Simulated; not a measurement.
# As4ClO6K, r2SCAN: a self-consistent calculation at fixed positions

Program: an electronic-structure code (development build), plane waves with its own PAW datasets. The cell is a known structure type with other elements put in, then strained and with its atoms displaced. It was generated, and needn't be a real material.

## Input

Lengths are in Å, energies in eV and positions fractional. Keys for the starting density, mixing and convergence are left out.

```yaml
crystal:
  lattice:
    - [2.677463, 4.737491, 0.054419]
    - [-2.552523, 4.665357, -0.037204]
    - [0.156247, 0.016949, 9.139886]
  atoms:
    - { symbol: As, position: [0.338541, 0.337777, 0.20902] }
    - { symbol: As, position: [0.661434, 0.671007, 0.20812] }
    - { symbol: As, position: [0.328304, 0.334767, 0.792608] }
    - { symbol: As, position: [0.667554, 0.66778, 0.794262] }
    - { symbol: Cl, position: [0.994907, 0.999009, 0.998631] }
    - { symbol: O, position: [0.49887, 0.502449, 0.315713] }
    - { symbol: O, position: [0.501439, 0.995976, 0.315843] }
    - { symbol: O, position: [0.998881, 0.494388, 0.318135] }
    - { symbol: O, position: [0.999699, 0.49717, 0.683722] }
    - { symbol: O, position: [0.506028, 0.994, 0.683288] }
    - { symbol: O, position: [0.491831, 0.508994, 0.681069] }
    - { symbol: K, position: [0.003558, 0.998312, 0.497544] }
kpoints:
  mp_grid: { grid: [4, 4, 2], shift: [0.5, 0.5, 0.0] }
magnetization:
  spin_polarized: false
scf:
  occupations: { method: gaussian, width: 0.0396 }
  lower_state_search: "off"
hamiltonian:
  pseudopotentials: { kind: paw }
  xc: r2scan
basis:
  ecutwfc: 500
```

## Result

- Free energy: -25497.1049 eV per cell, -2124.7587 eV per atom (its zero depends on the PAW datasets)
- Energy extrapolated to zero smearing: -25497.1049 eV per cell
- Valence electrons: 112
- k-points at the start of the run: 16
- Spin: not polarised

Electrons near each atom are the smooth valence density's integral over a sphere (radii in Å: As 1.40, Cl 1.28, O 0.95, K 1.40). The spheres may overlap, only waves up to 11 Å⁻¹ are summed, and the values aren't ionic charges.

| Atom | Electrons |
|---|---|
| As 1 | 14.81 |
| As 2 | 14.94 |
| As 3 | 14.75 |
| As 4 | 14.81 |
| Cl 5 | 6.16 |
| O 6 | 5.77 |
| O 7 | 5.81 |
| O 8 | 5.73 |
| O 9 | 5.77 |
| O 10 | 5.79 |
| O 11 | 5.70 |
| K 12 | 7.78 |

Long-wave Fourier components of the smooth valence density, as its integral over the cell times exp(-iG·r), in electrons:

| h k l | d, Å | Re | Im |
|---|---|---|---|
| 0 0 1 | 9.136 | -1.09 | -0.18 |
| 1 1 0 | 4.700 | -22.7 | -0.12 |
| 1 0 0 | 4.621 | -23.2 | -0.14 |
| 0 0 2 | 4.568 | -50.4 | 0.70 |
| 0 1 0 | 4.516 | -22.8 | 0.97 |
| 1 1 1 | 4.184 | -3.20 | -0.67 |
| 1 0 1 | 4.178 | -3.21 | 1.47 |
| 1 1 -1 | 4.174 | -3.45 | 1.41 |
| 0 1 -1 | 4.095 | -3.17 | 0.07 |
| 1 0 -1 | 4.071 | -3.72 | -0.61 |
| 0 1 1 | 4.004 | -3.39 | 0.03 |
| 1 0 2 | 3.302 | 33.7 | 1.01 |
| 1 1 2 | 3.281 | 33.6 | -0.58 |
| 1 1 -2 | 3.271 | 32.8 | 0.67 |

This state isn't known to be the ground state.
